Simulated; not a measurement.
# La4S4O4, PBE: a self-consistent calculation at fixed positions

Program: an electronic-structure code (development build), plane waves with its own PAW datasets. The cell is a slab in vacuum. It was generated, and needn't be a real material.

## Input

Lengths are in Å, energies in eV and positions fractional. Keys for the starting density, mixing and convergence are left out.

```yaml
crystal:
  lattice:
    - [7.515215, 0.0, 0.0]
    - [-0.236567, 6.080454, 0.0]
    - [0.0, 0.0, 12.783916]
  atoms:
    - { symbol: La, position: [0.470995, 0.030507, 0.241652] }
    - { symbol: La, position: [0.161374, 0.538822, 0.180794] }
    - { symbol: La, position: [0.031186, 0.027206, 0.389622] }
    - { symbol: La, position: [0.63533, 0.488662, 0.059505] }
    - { symbol: S, position: [0.756903, 0.704592, 0.253767] }
    - { symbol: S, position: [0.868476, 0.110074, 0.164994] }
    - { symbol: S, position: [0.696138, 0.35886, 0.398977] }
    - { symbol: S, position: [0.954506, 0.869298, 0.05914] }
    - { symbol: O, position: [0.274817, 0.780937, 0.305693] }
    - { symbol: O, position: [0.401939, 0.217123, 0.111905] }
    - { symbol: O, position: [0.22896, 0.237638, 0.323219] }
    - { symbol: O, position: [0.405129, 0.766344, 0.109719] }
kpoints:
  mp_grid: { grid: [3, 3, 1], shift: [0.0, 0.5, 0.0] }
magnetization:
  spin_polarized: false
scf:
  occupations: { method: fermi_dirac }
  lower_state_search: "off"
hamiltonian:
  pseudopotentials: { kind: paw }
  xc: pbe
basis:
  ecutwfc: 420
```

## Result

- Free energy: -30891.0880 eV per cell, -2574.2573 eV per atom (its zero depends on the PAW datasets)
- Energy extrapolated to zero smearing: -30891.0702 eV per cell
- Valence electrons: 92
- k-points at the start of the run: 5
- Spin: not polarised

Electrons near each atom are the smooth valence density's integral over a sphere (radii in Å: La 1.40, S 1.32, O 0.95). The spheres may overlap, only waves up to 11 Å⁻¹ are summed, and the values aren't ionic charges.

| Atom | Electrons |
|---|---|
| La 1 | 8.49 |
| La 2 | 8.16 |
| La 3 | 8.27 |
| La 4 | 8.12 |
| S 5 | 5.12 |
| S 6 | 5.35 |
| S 7 | 5.00 |
| S 8 | 5.34 |
| O 9 | 5.62 |
| O 10 | 5.63 |
| O 11 | 5.64 |
| O 12 | 5.56 |

Long-wave Fourier components of the smooth valence density, as its integral over the cell times exp(-iG·r), in electrons:

| h k l | d, Å | Re | Im |
|---|---|---|---|
| 0 0 1 | 12.784 | 14.5 | -64.9 |
| 1 0 0 | 7.510 | -4.17 | -7.05 |
| 1 0 1 | 6.475 | -19.5 | 5.96 |
| 1 0 -1 | 6.475 | 0.38 | -1.07 |
| 0 0 2 | 6.392 | -14.4 | -10.5 |
| 0 1 0 | 6.080 | 6.09 | -0.09 |
| 0 1 1 | 5.491 | -6.56 | 0.18 |
| 0 1 -1 | 5.491 | -7.25 | 13.2 |
| 1 0 2 | 4.867 | 3.46 | 21.6 |
| 1 0 -2 | 4.867 | 0.29 | 1.13 |
| 1 -1 0 | 4.818 | 4.00 | -7.23 |
| 1 1 0 | 4.638 | 6.55 | -2.91 |
| 1 -1 1 | 4.508 | -1.49 | 1.18 |
| 1 -1 -1 | 4.508 | 1.50 | -2.43 |

This state isn't known to be the ground state.
